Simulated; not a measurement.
# SeCo, PBE: a self-consistent calculation at fixed positions

Program: an electronic-structure code (development build), plane waves with its own PAW datasets. The system is an isolated atom, molecule or cluster in a periodic box.

## Input

Lengths are in Å, energies in eV and positions fractional. Keys for the starting density, mixing and convergence are left out.

```yaml
crystal:
  lattice:
    - [9.987671, 0.0, 0.0]
    - [0.0, 9.58075, 0.0]
    - [0.0, 0.0, 7.946126]
  atoms:
    - { symbol: Se, position: [0.341976, 0.819243, 0.784144] }
    - { symbol: Co, position: [0.461828, 0.957794, 0.627365] }
kpoints:
  mp_grid: { grid: [1, 1, 1], shift: [0.0, 0.0, 0.0] }
magnetization:
  spin_polarized: false
scf:
  occupations: { method: fermi_dirac }
  lower_state_search: "off"
hamiltonian:
  pseudopotentials: { kind: paw }
  xc: pbe
basis:
  ecutwfc: 420
```

## Result

- Free energy: -10590.4124 eV per cell, -5295.2062 eV per atom (its zero depends on the PAW datasets)
- Energy extrapolated to zero smearing: -10590.1837 eV per cell
- Valence electrons: 33
- k-points at the start of the run: 1
- Spin: not polarised

Electrons near each atom are the smooth valence density's integral over a sphere (radii in Å: Se 1.40, Co 1.39). The spheres may overlap, only waves up to 11 Å⁻¹ are summed, and the values aren't ionic charges.

| Atom | Electrons |
|---|---|
| Se 1 | 14.83 |
| Co 2 | 16.13 |

Long-wave Fourier components of the smooth valence density, as its integral over the cell times exp(-iG·r), in electrons:

| h k l | d, Å | Re | Im |
|---|---|---|---|
| 1 0 0 | 9.988 | -24.3 | -16.9 |
| 0 1 0 | 9.581 | 22.2 | 18.3 |
| 0 0 1 | 7.946 | -7.86 | 26.3 |
| 1 1 0 | 6.914 | -5.95 | -20.4 |
| 1 -1 0 | 6.914 | -30.3 | 2.51 |
| 1 0 1 | 6.218 | 23.2 | -18.5 |
| 1 0 -1 | 6.218 | -5.82 | 18.7 |
| 0 1 1 | 6.116 | -24.7 | 16.6 |
| 0 1 -1 | 6.116 | 6.75 | -16.9 |
| 1 1 1 | 5.216 | 27.4 | 0.34 |
| 1 1 -1 | 5.216 | -6.31 | 5.11 |
| 1 -1 1 | 5.216 | 5.28 | -24.1 |
| 1 -1 -1 | 5.216 | 9.68 | 24.4 |
| 2 0 0 | 4.994 | 7.68 | 19.6 |

This state isn't known to be the ground state.
